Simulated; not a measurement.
# Hg2Pd2, PBE with spin-orbit coupling: a self-consistent calculation at fixed positions

Program: an electronic-structure code (development build), plane waves with its own PAW datasets. The cell is strained, with displaced atoms. It was generated, and needn't be a real material.

## Input

Lengths are in Å, energies in eV and positions fractional. Keys for the starting density, mixing and convergence are left out.

```yaml
crystal:
  lattice:
    - [3.868867, -0.023701, 0.082554]
    - [-0.023701, 4.491685, -0.040063]
    - [0.071637, -0.034765, 3.642409]
  atoms:
    - { symbol: Hg, position: [0.997868, 0.042566, 0.990807] }
    - { symbol: Pd, position: [0.966792, 0.492462, 0.447409] }
    - { symbol: Pd, position: [0.486213, 0.04423, 0.610593] }
    - { symbol: Hg, position: [0.515196, 0.537086, 0.022267] }
kpoints:
  mp_grid: { grid: [5, 4, 5], shift: [0.0, 0.0, 0.5] }
magnetization:
  noncollinear: true
  spin_orbit: true
scf:
  occupations: { method: fermi_dirac }
hamiltonian:
  pseudopotentials: { kind: paw_fr }
  xc: pbe
basis:
  ecutwfc: 420
```

## Result

- Free energy: -41656.1957 eV per cell, -10414.0489 eV per atom (its zero depends on the PAW datasets)
- Energy extrapolated to zero smearing: -41656.1743 eV per cell
- Valence electrons: 76
- k-points at the start of the run: 51
- Spin: spinor wavefunctions, with every site's spin moment under 0.01 μB

Electrons near each atom are the smooth valence density's integral over a sphere (radii in Å: Hg 1.40, Pd 1.40). The spheres may overlap, only waves up to 11 Å⁻¹ are summed, and the values aren't ionic charges.

| Atom | Electrons |
|---|---|
| Hg 1 | 19.05 |
| Pd 2 | 17.58 |
| Pd 3 | 17.67 |
| Hg 4 | 18.95 |

Long-wave Fourier components of the smooth valence density, as its integral over the cell times exp(-iG·r), in electrons:

| h k l | d, Å | Re | Im |
|---|---|---|---|
| 0 1 0 | 4.491 | -0.68 | -5.26 |
| 1 0 0 | 3.866 | -0.19 | 3.27 |
| 0 0 1 | 3.640 | 5.68 | 3.03 |
| 1 -1 0 | 2.946 | 1.88 | -0.87 |
| 1 1 0 | 2.914 | 1.09 | -7.72 |
| 0 1 -1 | 2.853 | -0.05 | -10.4 |
| 0 1 1 | 2.803 | 4.61 | 15.1 |
| 1 0 1 | 2.706 | -0.12 | -8.15 |
| 1 0 -1 | 2.598 | -2.91 | 7.53 |
| 1 -1 1 | 2.340 | 35.4 | 4.53 |
| 1 1 1 | 2.296 | 30.7 | -8.06 |
| 1 1 -1 | 2.254 | 34.1 | -0.97 |
| 0 2 0 | 2.245 | 32.1 | -12.5 |
| 1 -1 -1 | 2.243 | 30.5 | 10.6 |

This state isn't known to be the ground state.
